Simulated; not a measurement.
# Sr2H2I2, PBE: a self-consistent calculation at fixed positions

Program: an electronic-structure code (development build), plane waves with its own PAW datasets. The cell is strained, with displaced atoms. It was generated, and needn't be a real material.

## Input

Lengths are in Å, energies in eV and positions fractional. Keys for the starting density, mixing and convergence are left out.

```yaml
crystal:
  lattice:
    - [4.385463, 0.015587, -0.008937]
    - [0.015587, 4.443235, -0.015899]
    - [-0.017278, -0.030735, 8.550364]
  atoms:
    - { symbol: Sr, position: [0.981598, 0.477983, 0.202244] }
    - { symbol: Sr, position: [0.475344, 0.013305, 0.786778] }
    - { symbol: H, position: [0.019037, 0.014315, 0.002016] }
    - { symbol: H, position: [0.506314, 0.484258, 0.985154] }
    - { symbol: I, position: [0.996214, 0.49079, 0.688077] }
    - { symbol: I, position: [0.51774, 0.983102, 0.308045] }
kpoints:
  mp_grid: { grid: [4, 4, 2], shift: [0.0, 0.0, 0.0] }
magnetization:
  spin_polarized: false
scf:
  occupations: { method: fermi_dirac }
  lower_state_search: "off"
hamiltonian:
  pseudopotentials: { kind: paw }
  xc: pbe
basis:
  ecutwfc: 420
```

## Result

- Free energy: -22151.8320 eV per cell, -3691.9720 eV per atom (its zero depends on the PAW datasets)
- Energy extrapolated to zero smearing: -22151.8319 eV per cell
- Valence electrons: 56
- k-points at the start of the run: 20
- Spin: not polarised

Electrons near each atom are the smooth valence density's integral over a sphere (radii in Å: Sr 1.40, H 0.66, I 1.40). The spheres may overlap, only waves up to 11 Å⁻¹ are summed, and the values aren't ionic charges.

| Atom | Electrons |
|---|---|
| Sr 1 | 7.98 |
| Sr 2 | 7.99 |
| H 3 | 0.59 |
| H 4 | 0.59 |
| I 5 | 15.19 |
| I 6 | 15.19 |

Long-wave Fourier components of the smooth valence density, as its integral over the cell times exp(-iG·r), in electrons:

| h k l | d, Å | Re | Im |
|---|---|---|---|
| 0 0 1 | 8.550 | -4.89 | 0.11 |
| 0 1 0 | 4.443 | -0.01 | -1.03 |
| 1 0 0 | 4.385 | 0.10 | 1.44 |
| 0 0 2 | 4.275 | -27.8 | -1.06 |
| 0 1 -1 | 3.954 | -1.68 | 10.8 |
| 0 1 1 | 3.931 | 1.52 | -12.3 |
| 1 0 -1 | 3.908 | -2.50 | -12.0 |
| 1 0 1 | 3.896 | 2.67 | 10.6 |
| 1 1 0 | 3.132 | -28.8 | -2.48 |
| 1 -1 0 | 3.110 | -28.4 | 1.45 |
| 0 1 -2 | 3.092 | 0.69 | -18.5 |
| 0 1 2 | 3.070 | -2.00 | 19.1 |
| 1 0 -2 | 3.067 | 0.59 | 18.1 |
| 1 0 2 | 3.055 | 0.64 | -19.9 |

This state isn't known to be the ground state.
